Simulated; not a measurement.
# Cs3WF6, PBE: a self-consistent calculation at fixed positions

Program: an electronic-structure code (development build), plane waves with its own PAW datasets. The cell is a known structure type with other elements put in, then strained and with its atoms displaced. It was generated, and needn't be a real material.

## Input

Lengths are in Å, energies in eV and positions fractional. Keys for the starting density, mixing and convergence are left out.

```yaml
crystal:
  lattice:
    - [-0.192413, 4.862186, 4.746536]
    - [4.56886, -0.002131, 4.556255]
    - [4.650671, 4.753715, -0.083942]
  atoms:
    - { symbol: Cs, position: [0.755912, 0.751678, 0.74379] }
    - { symbol: Cs, position: [0.261972, 0.246535, 0.239397] }
    - { symbol: Cs, position: [0.998944, 0.003813, 0.99732] }
    - { symbol: W, position: [0.500863, 0.488204, 0.496564] }
    - { symbol: F, position: [0.308017, 0.696979, 0.687151] }
    - { symbol: F, position: [0.690331, 0.319372, 0.685075] }
    - { symbol: F, position: [0.706491, 0.312299, 0.302788] }
    - { symbol: F, position: [0.293359, 0.689875, 0.307411] }
    - { symbol: F, position: [0.692897, 0.706559, 0.29075] }
    - { symbol: F, position: [0.30162, 0.312248, 0.695927] }
kpoints:
  mp_grid: { grid: [3, 4, 4], shift: [0.5, 0.5, 0.0] }
magnetization:
  spin_polarized: false
scf:
  occupations: { method: fermi_dirac }
  lower_state_search: "off"
hamiltonian:
  pseudopotentials: { kind: paw }
  xc: pbe
basis:
  ecutwfc: 420
```

## Result

- Free energy: -32250.7241 eV per cell, -3225.0724 eV per atom (its zero depends on the PAW datasets)
- Energy extrapolated to zero smearing: -32250.5561 eV per cell
- Valence electrons: 83
- k-points at the start of the run: 24
- Spin: not polarised

Electrons near each atom are the smooth valence density's integral over a sphere (radii in Å: Cs 1.40, W 1.40, F 0.96). The spheres may overlap, only waves up to 11 Å⁻¹ are summed, and the values aren't ionic charges.

| Atom | Electrons |
|---|---|
| Cs 1 | 6.69 |
| Cs 2 | 6.69 |
| Cs 3 | 6.73 |
| W 4 | 14.58 |
| F 5 | 6.79 |
| F 6 | 6.82 |
| F 7 | 6.88 |
| F 8 | 6.77 |
| F 9 | 6.77 |
| F 10 | 6.87 |

Long-wave Fourier components of the smooth valence density, as its integral over the cell times exp(-iG·r), in electrons:

| h k l | d, Å | Re | Im |
|---|---|---|---|
| 1 0 0 | 5.658 | -17.8 | 0.00 |
| 0 0 1 | 5.490 | -18.2 | -0.58 |
| 0 1 0 | 5.359 | -18.7 | -0.33 |
| 1 1 1 | 5.356 | -18.8 | -0.89 |
| 1 0 1 | 4.807 | 20.8 | 0.21 |
| 0 1 1 | 4.699 | 20.9 | -0.03 |
| 1 1 0 | 4.687 | 20.4 | 0.89 |
| 1 0 -1 | 3.419 | 12.9 | 0.17 |
| 1 -1 0 | 3.398 | 13.3 | -0.62 |
| 2 1 1 | 3.392 | 12.7 | -1.79 |
| 1 1 2 | 3.324 | 13.1 | 1.32 |
| 0 1 -1 | 3.321 | 12.9 | 0.58 |
| 1 2 1 | 3.226 | 12.4 | 2.53 |
| 2 0 1 | 2.938 | -1.90 | 1.04 |

This state isn't known to be the ground state.
